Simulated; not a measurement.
# Sb4S8Tl4, LDA: a self-consistent calculation at fixed positions

Program: an electronic-structure code (development build), plane waves with its own PAW datasets. The cell is a known structure type with other elements put in, then strained and with its atoms displaced. It was generated, and needn't be a real material.

## Input

Lengths are in Å, energies in eV and positions fractional. Keys for the starting density, mixing and convergence are left out.

```yaml
crystal:
  lattice:
    - [8.838033, 0.173809, -0.011645]
    - [0.077935, 4.081627, -0.081338]
    - [4.247526, -0.151555, 11.558459]
  atoms:
    - { symbol: Sb, position: [0.58708, 0.270427, 0.610896] }
    - { symbol: Sb, position: [0.410305, 0.738442, 0.379507] }
    - { symbol: Sb, position: [0.180988, 0.277716, 0.891622] }
    - { symbol: Sb, position: [0.81961, 0.744887, 0.116013] }
    - { symbol: S, position: [0.614262, 0.242891, 0.105043] }
    - { symbol: S, position: [0.390361, 0.761516, 0.892427] }
    - { symbol: Tl, position: [0.049776, 0.252801, 0.640121] }
    - { symbol: Tl, position: [0.953262, 0.705058, 0.348294] }
    - { symbol: S, position: [0.648594, 0.253451, 0.400986] }
    - { symbol: S, position: [0.347309, 0.723253, 0.616254] }
    - { symbol: Tl, position: [0.703016, 0.247914, 0.857855] }
    - { symbol: Tl, position: [0.320807, 0.769787, 0.140316] }
    - { symbol: S, position: [0.196636, 0.243829, 0.387212] }
    - { symbol: S, position: [0.783981, 0.750304, 0.609657] }
    - { symbol: S, position: [0.061806, 0.177562, 0.109385] }
    - { symbol: S, position: [0.938333, 0.776151, 0.895021] }
kpoints:
  mp_grid: { grid: [2, 5, 2], shift: [0.0, 0.0, 0.0] }
magnetization:
  spin_polarized: false
scf:
  occupations: { method: gaussian, width: 0.0173 }
  lower_state_search: "off"
hamiltonian:
  pseudopotentials: { kind: paw }
  xc: lda
basis:
  ecutwfc: 420
```

## Result

- Free energy: -76889.6107 eV per cell, -4805.6007 eV per atom (its zero depends on the PAW datasets)
- Energy extrapolated to zero smearing: -76889.6107 eV per cell
- Valence electrons: 160
- k-points at the start of the run: 12
- Spin: not polarised

Electrons near each atom are the smooth valence density's integral over a sphere (radii in Å: Sb 1.40, S 1.32, Tl 1.40). The spheres may overlap, only waves up to 11 Å⁻¹ are summed, and the values aren't ionic charges.

| Atom | Electrons |
|---|---|
| Sb 1 | 12.96 |
| Sb 2 | 12.79 |
| Sb 3 | 12.85 |
| Sb 4 | 12.87 |
| S 5 | 5.15 |
| S 6 | 5.13 |
| Tl 7 | 11.16 |
| Tl 8 | 11.17 |
| S 9 | 5.20 |
| S 10 | 5.11 |
| Tl 11 | 11.19 |
| Tl 12 | 11.19 |
| S 13 | 5.16 |
| S 14 | 5.18 |
| S 15 | 5.19 |
| S 16 | 5.19 |

Long-wave Fourier components of the smooth valence density, as its integral over the cell times exp(-iG·r), in electrons:

| h k l | d, Å | Re | Im |
|---|---|---|---|
| 0 0 1 | 11.557 | 1.23 | -1.24 |
| 1 0 0 | 8.292 | 0.56 | 0.44 |
| 1 0 1 | 8.209 | 6.85 | -0.17 |
| 1 0 -1 | 5.850 | 14.3 | -0.22 |
| 0 0 2 | 5.779 | 5.12 | -0.74 |
| 1 0 2 | 5.763 | 8.96 | 1.63 |
| 2 0 1 | 4.416 | 2.97 | 0.59 |
| 2 0 0 | 4.146 | -4.98 | 1.00 |
| 1 0 -2 | 4.121 | -16.6 | -1.08 |
| 2 0 2 | 4.105 | -5.03 | -4.79 |
| 0 1 0 | 4.077 | -3.62 | 0.08 |
| 1 0 3 | 4.071 | 7.62 | -1.66 |
| 0 1 -1 | 3.894 | -31.4 | 2.59 |
| 0 0 3 | 3.852 | 2.29 | 3.03 |

This state isn't known to be the ground state.
